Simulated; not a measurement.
# Se4TiY, B3LYP5: a self-consistent calculation at fixed positions

Program: an electronic-structure code (development build), plane waves with its own PAW datasets. The cell is a known structure type with other elements put in, then strained and with its atoms displaced. It was generated, and needn't be a real material.

## Input

Lengths are in Å, energies in eV and positions fractional. Keys for the starting density, mixing and convergence are left out.

```yaml
crystal:
  lattice:
    - [6.538302, -0.103922, 0.130023]
    - [-0.062507, 3.794598, -0.122493]
    - [0.132154, -0.206993, 6.196382]
  atoms:
    - { symbol: Se, position: [0.250943, 0.013532, 0.337906] }
    - { symbol: Se, position: [0.743469, 0.996395, 0.665757] }
    - { symbol: Ti, position: [0.999212, 0.000337, 0.00593], spin: 1.0 }
    - { symbol: Se, position: [0.243886, 0.48609, 0.822791] }
    - { symbol: Se, position: [0.745453, 0.504805, 0.174073] }
    - { symbol: "Y", position: [0.001367, 0.492291, 0.488351] }
kpoints:
  mp_grid: { grid: [2, 3, 2], shift: [0, 0, 0] }
magnetization:
  spin_polarized: true
scf:
  occupations: { method: methfessel_paxton, width: 0.0484 }
hamiltonian:
  pseudopotentials: { kind: paw }
  xc: b3lyp5
basis:
  ecutwfc: 420
```

## Result

The hybrid ran on the mesh above. Its free energy and density were then corrected to a 3×5×3 mesh, by adding the change that a BLYP run showed between the two meshes.

- Free energy: -28267.2835 eV per cell, -4711.2139 eV per atom (its zero depends on the PAW datasets)
- Valence electrons: 87
- k-points at the start of the run: 8
- Spin: collinear, with every site's spin moment under 0.01 μB

Electrons near each atom are the smooth valence density's integral over a sphere (radii in Å: Se 1.40, Ti 1.40, Y 1.40). The spheres may overlap, only waves up to 11 Å⁻¹ are summed, and the values aren't ionic charges.

| Atom | Electrons |
|---|---|
| Se 1 | 15.11 |
| Se 2 | 15.02 |
| Ti 3 | 10.58 |
| Se 4 | 15.01 |
| Se 5 | 15.01 |
| Y 6 | 9.17 |

Long-wave Fourier components of the smooth valence density, as its integral over the cell times exp(-iG·r), in electrons:

| h k l | d, Å | Re | Im |
|---|---|---|---|
| 1 0 0 | 6.532 | 18.9 | -0.03 |
| 0 0 1 | 6.183 | -0.43 | -0.72 |
| 1 0 1 | 4.582 | 2.81 | 0.10 |
| 1 0 -1 | 4.404 | 1.12 | 1.10 |
| 0 1 0 | 3.787 | 1.76 | -1.83 |
| 0 1 -1 | 3.327 | -8.94 | 0.14 |
| 1 -1 0 | 3.320 | 3.82 | 0.42 |
| 2 0 0 | 3.266 | -32.4 | -2.37 |
| 1 1 0 | 3.234 | -1.36 | -0.31 |
| 0 1 1 | 3.140 | -8.60 | 0.57 |
| 0 0 2 | 3.091 | -11.0 | 0.25 |
| 1 -1 1 | 3.024 | -25.8 | -1.12 |
| 2 0 1 | 2.936 | 4.42 | -0.88 |
| 1 1 -1 | 2.909 | 49.5 | 1.04 |

This state isn't known to be the ground state.
